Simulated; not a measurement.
# LuO6RuBa2, PBE: a self-consistent calculation at fixed positions

Program: an electronic-structure code (development build), plane waves with its own PAW datasets. The cell is disordered. It was generated, and needn't be a real material.

## Input

Lengths are in Å, energies in eV and positions fractional. Keys for the starting density, mixing and convergence are left out.

```yaml
crystal:
  lattice:
    - [4.918672, -0.526049, -0.073772]
    - [-0.597518, 5.751161, 0.452551]
    - [-0.256771, -0.499667, 5.516268]
  atoms:
    - { symbol: Lu, position: [0.342465, 0.736134, 0.796039] }
    - { symbol: O, position: [0.002152, 0.975793, 0.001983] }
    - { symbol: O, position: [0.256392, 0.229777, 0.658868] }
    - { symbol: O, position: [0.178326, 0.705232, 0.379256] }
    - { symbol: O, position: [0.925212, 0.864651, 0.667729] }
    - { symbol: O, position: [0.204282, 0.980364, 0.484772] }
    - { symbol: O, position: [0.54698, 0.001322, 0.484071] }
    - { symbol: Ru, position: [0.03247, 0.255336, 0.318193] }
    - { symbol: Ba, position: [0.787024, 0.303419, 0.80933] }
    - { symbol: Ba, position: [0.653848, 0.620999, 0.306602] }
kpoints:
  mp_grid: { grid: [4, 3, 3], shift: [0.0, 0.0, 0.5] }
magnetization:
  spin_polarized: false
scf:
  occupations: { method: fermi_dirac }
  lower_state_search: "off"
hamiltonian:
  pseudopotentials: { kind: paw }
  xc: pbe
basis:
  ecutwfc: 420
```

## Result

- Free energy: -35901.6682 eV per cell, -3590.1668 eV per atom (its zero depends on the PAW datasets)
- Energy extrapolated to zero smearing: -35901.5448 eV per cell
- Valence electrons: 97
- k-points at the start of the run: 19
- Spin: not polarised

Electrons near each atom are the smooth valence density's integral over a sphere (radii in Å: Lu 1.40, O 0.95, Ru 1.40, Ba 1.40). The spheres may overlap, only waves up to 11 Å⁻¹ are summed, and the values aren't ionic charges.

| Atom | Electrons |
|---|---|
| Lu 1 | 22.75 |
| O 2 | 5.43 |
| O 3 | 5.55 |
| O 4 | 5.57 |
| O 5 | 5.50 |
| O 6 | 5.52 |
| O 7 | 5.54 |
| Ru 8 | 14.91 |
| Ba 9 | 7.53 |
| Ba 10 | 7.53 |

Long-wave Fourier components of the smooth valence density, as its integral over the cell times exp(-iG·r), in electrons:

| h k l | d, Å | Re | Im |
|---|---|---|---|
| 0 1 0 | 5.671 | 9.42 | 11.7 |
| 0 0 1 | 5.537 | -14.5 | 12.8 |
| 1 0 0 | 4.831 | 7.85 | -20.1 |
| 1 -1 0 | 4.130 | -7.86 | 14.7 |
| 0 1 -1 | 3.998 | 11.7 | 0.70 |
| 0 1 1 | 3.926 | -22.4 | 8.91 |
| 1 0 -1 | 3.741 | -12.7 | 18.5 |
| 1 0 1 | 3.546 | 9.82 | -9.53 |
| 1 -1 -1 | 3.364 | -0.01 | 14.8 |
| 1 1 0 | 3.347 | 18.3 | -19.7 |
| 1 -1 1 | 3.259 | -0.65 | -8.14 |
| 1 1 -1 | 2.927 | 16.3 | -13.5 |
| 0 2 0 | 2.835 | -24.0 | -0.25 |
| 1 1 1 | 2.805 | 8.89 | 14.9 |

This state isn't known to be the ground state.
